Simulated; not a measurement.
# Yb2Ni4, PBE: a self-consistent calculation at fixed positions

Program: an electronic-structure code (development build), plane waves with its own PAW datasets. The cell is a known structure type with other elements put in, then strained and with its atoms displaced. It was generated, and needn't be a real material.

## Input

Lengths are in Å, energies in eV and positions fractional. Keys for the starting density, mixing and convergence are left out.

```yaml
crystal:
  lattice:
    - [-0.017849, 3.60381, 3.497837]
    - [3.636641, 0.033578, 3.44641]
    - [3.689946, 3.605687, -0.019727]
  atoms:
    - { symbol: Yb, position: [0.000849, 0.98716, 0.949167] }
    - { symbol: Yb, position: [0.219936, 0.249904, 0.273431] }
    - { symbol: Ni, position: [0.589266, 0.639999, 0.668977] }
    - { symbol: Ni, position: [0.103087, 0.639217, 0.640124] }
    - { symbol: Ni, position: [0.618062, 0.634379, 0.089816] }
    - { symbol: Ni, position: [0.612098, 0.131555, 0.657008] }
kpoints:
  mp_grid: { grid: [4, 5, 4], shift: [0.0, 0.0, 0.5] }
magnetization:
  spin_polarized: true
scf:
  occupations: { method: fermi_dirac }
hamiltonian:
  pseudopotentials: { kind: paw }
  xc: pbe
basis:
  ecutwfc: 420
```

## Result

- Free energy: -50950.1241 eV per cell, -8491.6873 eV per atom (its zero depends on the PAW datasets)
- Energy extrapolated to zero smearing: -50949.9276 eV per cell
- Valence electrons: 120
- k-points at the start of the run: 40
- Spin: collinear, with every site's spin moment under 0.01 μB

Electrons near each atom are the smooth valence density's integral over a sphere (radii in Å: Yb 1.40, Ni 1.38). The spheres may overlap, only waves up to 11 Å⁻¹ are summed, and the values aren't ionic charges.

| Atom | Electrons |
|---|---|
| Yb 1 | 22.28 |
| Yb 2 | 22.19 |
| Ni 3 | 17.85 |
| Ni 4 | 17.79 |
| Ni 5 | 17.81 |
| Ni 6 | 17.80 |

Long-wave Fourier components of the smooth valence density, as its integral over the cell times exp(-iG·r), in electrons:

| h k l | d, Å | Re | Im |
|---|---|---|---|
| 0 0 1 | 4.159 | 2.62 | 17.1 |
| 1 0 0 | 4.159 | -1.05 | 0.31 |
| 1 1 1 | 4.130 | -3.09 | 3.51 |
| 0 1 0 | 4.079 | -0.37 | 6.25 |
| 0 1 1 | 3.671 | -8.21 | 10.4 |
| 1 0 1 | 3.588 | -7.88 | 4.44 |
| 1 1 0 | 3.481 | 0.69 | -1.92 |
| 1 1 2 | 2.579 | 27.2 | 1.88 |
| 1 -1 0 | 2.553 | 28.9 | 2.36 |
| 1 0 -1 | 2.552 | 26.3 | 8.93 |
| 2 1 1 | 2.510 | 27.3 | 8.81 |
| 1 2 1 | 2.501 | 27.8 | 12.8 |
| 0 1 -1 | 2.487 | 28.7 | 2.44 |
| 0 1 2 | 2.215 | 28.6 | 34.9 |

This state isn't known to be the ground state.
